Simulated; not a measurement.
# Pd2F4, PBE with spin-orbit coupling: a self-consistent calculation at fixed positions

Program: an electronic-structure code (development build), plane waves with its own PAW datasets. The cell is strained, with displaced atoms. It was generated, and needn't be a real material.

## Input

Lengths are in Å, energies in eV and positions fractional. Keys for the starting density, mixing and convergence are left out.

```yaml
crystal:
  lattice:
    - [4.878034, 0.123361, -0.015365]
    - [0.123361, 4.900878, 0.130476]
    - [-0.010507, 0.089222, 3.464778]
  atoms:
    - { symbol: Pd, position: [0.954836, 0.023218, 0.997551], spin: 1, spin_axis: [-0.00303, 0.02574, 0.99966] }
    - { symbol: Pd, position: [0.494525, 0.532499, 0.456207], spin: 1, spin_axis: [-0.00303, 0.02574, 0.99966] }
    - { symbol: F, position: [0.310902, 0.37232, 0.033013] }
    - { symbol: F, position: [0.22361, 0.827296, 0.61322] }
    - { symbol: F, position: [0.731372, 0.670415, 0.914847] }
    - { symbol: F, position: [0.831841, 0.212118, 0.481847] }
kpoints:
  mp_grid: { grid: [4, 4, 5], shift: [0.5, 0.0, 0.0] }
magnetization:
  noncollinear: true
  spin_orbit: true
scf:
  occupations: { method: fermi_dirac }
hamiltonian:
  pseudopotentials: { kind: paw_fr }
  xc: pbe
basis:
  ecutwfc: 420
```

## Result

- Free energy: -17177.8345 eV per cell, -2862.9724 eV per atom (its zero depends on the PAW datasets)
- Energy extrapolated to zero smearing: -17177.7776 eV per cell
- Valence electrons: 64
- k-points at the start of the run: 80
- Spin: spinor wavefunctions
- Total spin moment of the cell: about (-0.1, -0.6, 0.2) μB

Electrons near each atom are the smooth valence density's integral over a sphere (radii in Å: Pd 1.40, F 0.96). The spheres may overlap, only waves up to 11 Å⁻¹ are summed, and the values aren't ionic charges. The spin moments are the program's own, under a smooth weight round each atom that overlaps its neighbours', so an atom can show some of a neighbour's spin and they needn't add up to the total.

| Atom | Electrons | Spin moment (x, y, z), μB |
|---|---|---|
| Pd 1 | 17.08 | -0.14, -0.77, 0.19 |
| Pd 2 | 17.22 | 0.06, 0.34, -0.05 |
| F 3 | 6.68 | 0.00, 0.03, 0.00 |
| F 4 | 6.68 | -0.01, -0.03, 0.01 |
| F 5 | 6.66 | -0.01, -0.04, 0.02 |
| F 6 | 6.71 | -0.03, -0.13, 0.04 |

Long-wave Fourier components of the smooth valence density, as the integral over the cell of the density times exp(-iG·r), in electrons:

| h k l | d, Å | Re | Im |
|---|---|---|---|
| 0 1 0 | 4.891 | -2.85 | 1.32 |
| 1 0 0 | 4.873 | 0.48 | 3.28 |
| 1 1 0 | 3.543 | 29.4 | -1.86 |
| 0 0 1 | 3.461 | 1.05 | 1.66 |
| 1 -1 0 | 3.368 | 25.3 | 8.58 |
| 0 1 1 | 2.898 | 6.59 | 2.11 |
| 1 0 -1 | 2.833 | 15.4 | -0.95 |
| 1 0 1 | 2.811 | 15.5 | 6.05 |
| 0 1 -1 | 2.758 | 18.1 | -5.80 |
| 1 1 1 | 2.517 | -10.4 | 5.76 |
| 1 -1 -1 | 2.466 | 10.1 | 4.25 |
| 0 2 0 | 2.446 | 8.40 | -4.09 |
| 1 1 -1 | 2.437 | -15.3 | 8.74 |
| 2 0 0 | 2.437 | 2.64 | 10.5 |

This state isn't known to be the ground state.
